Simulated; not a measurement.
# As2S7CrCs, a composed functional: a self-consistent calculation at fixed positions

Program: an electronic-structure code (development build), plane waves with its own PAW datasets. The cell is a known structure type with other elements put in, at an estimated volume. It was generated, and needn't be a real material.

## Input

Lengths are in Å, energies in eV and positions fractional. Keys for the starting density, mixing and convergence are left out.

```yaml
crystal:
  lattice:
    - [4.33537905, 4.79739678, 0.0]
    - [4.33537905, -4.79739678, 0.0]
    - [0.96397529, 0.0, -6.7144295]
  atoms:
    - { symbol: As, position: [0.9455, 0.6605, 0.5806] }
    - { symbol: As, position: [0.3395, 0.0545, 0.4194] }
    - { symbol: S, position: [0.6826, 0.6338, 0.7743] }
    - { symbol: S, position: [0.3662, 0.3174, 0.2257] }
    - { symbol: S, position: [0.8561, 0.5295, 0.3352] }
    - { symbol: S, position: [0.4705, 0.1439, 0.6648] }
    - { symbol: S, position: [0.1842, 0.5564, 0.7199] }
    - { symbol: S, position: [0.4436, 0.8158, 0.2801] }
    - { symbol: S, position: [0.0068, 0.9932, 0.5] }
    - { symbol: Cr, position: [0.4975, 0.5025, 0.5] }
    - { symbol: Cs, position: [0.89532, 0.10468, 0.0] }
kpoints:
  mp_grid: { grid: [3, 3, 3], shift: [0.5, 0.5, 0.5] }
magnetization:
  spin_polarized: false
scf:
  occupations: { method: cold, width: 0.103 }
  lower_state_search: "off"
hamiltonian:
  pseudopotentials: { kind: paw }
  xc: { exchange: { b88: 0.5, rpw86: 0.5 }, correlation: lyp }
basis:
  ecutwfc: 420
```

## Result

- Free energy: -25238.6441 eV per cell, -2294.4222 eV per atom (its zero depends on the PAW datasets)
- Energy extrapolated to zero smearing: -25238.6411 eV per cell
- Valence electrons: 95
- k-points at the start of the run: 10
- Spin: not polarised

Electrons near each atom are the smooth valence density's integral over a sphere (radii in Å: As 1.40, S 1.32, Cr 1.40, Cs 1.40). The spheres may overlap, only waves up to 11 Å⁻¹ are summed, and the values aren't ionic charges.

| Atom | Electrons |
|---|---|
| As 1 | 15.24 |
| As 2 | 15.24 |
| S 3 | 5.53 |
| S 4 | 5.53 |
| S 5 | 5.51 |
| S 6 | 5.51 |
| S 7 | 5.55 |
| S 8 | 5.55 |
| S 9 | 5.58 |
| Cr 10 | 13.27 |
| Cs 11 | 6.67 |

Long-wave Fourier components of the smooth valence density, as its integral over the cell times exp(-iG·r), in electrons:

| h k l | d, Å | Re | Im |
|---|---|---|---|
| 0 0 1 | 6.714 | -40.0 | 0.00 |
| 0 1 0 | 6.397 | -6.68 | 5.57 |
| 1 0 0 | 6.397 | -6.68 | -5.57 |
| 0 1 1 | 4.898 | -0.27 | -18.9 |
| 1 0 1 | 4.898 | -0.27 | 18.9 |
| 1 -1 0 | 4.797 | 10.1 | -22.8 |
| 0 1 -1 | 4.404 | 15.4 | 0.76 |
| 1 0 -1 | 4.404 | 15.4 | -0.76 |
| 1 1 0 | 4.291 | -8.43 | 0.00 |
| 1 -1 1 | 3.903 | -5.20 | 25.8 |
| 1 -1 -1 | 3.903 | -5.20 | 25.8 |
| 1 1 1 | 3.874 | -3.32 | 0.00 |
| 1 1 -1 | 3.403 | 17.6 | 0.00 |
| 0 0 2 | 3.357 | 13.1 | 0.00 |

This state isn't known to be the ground state.
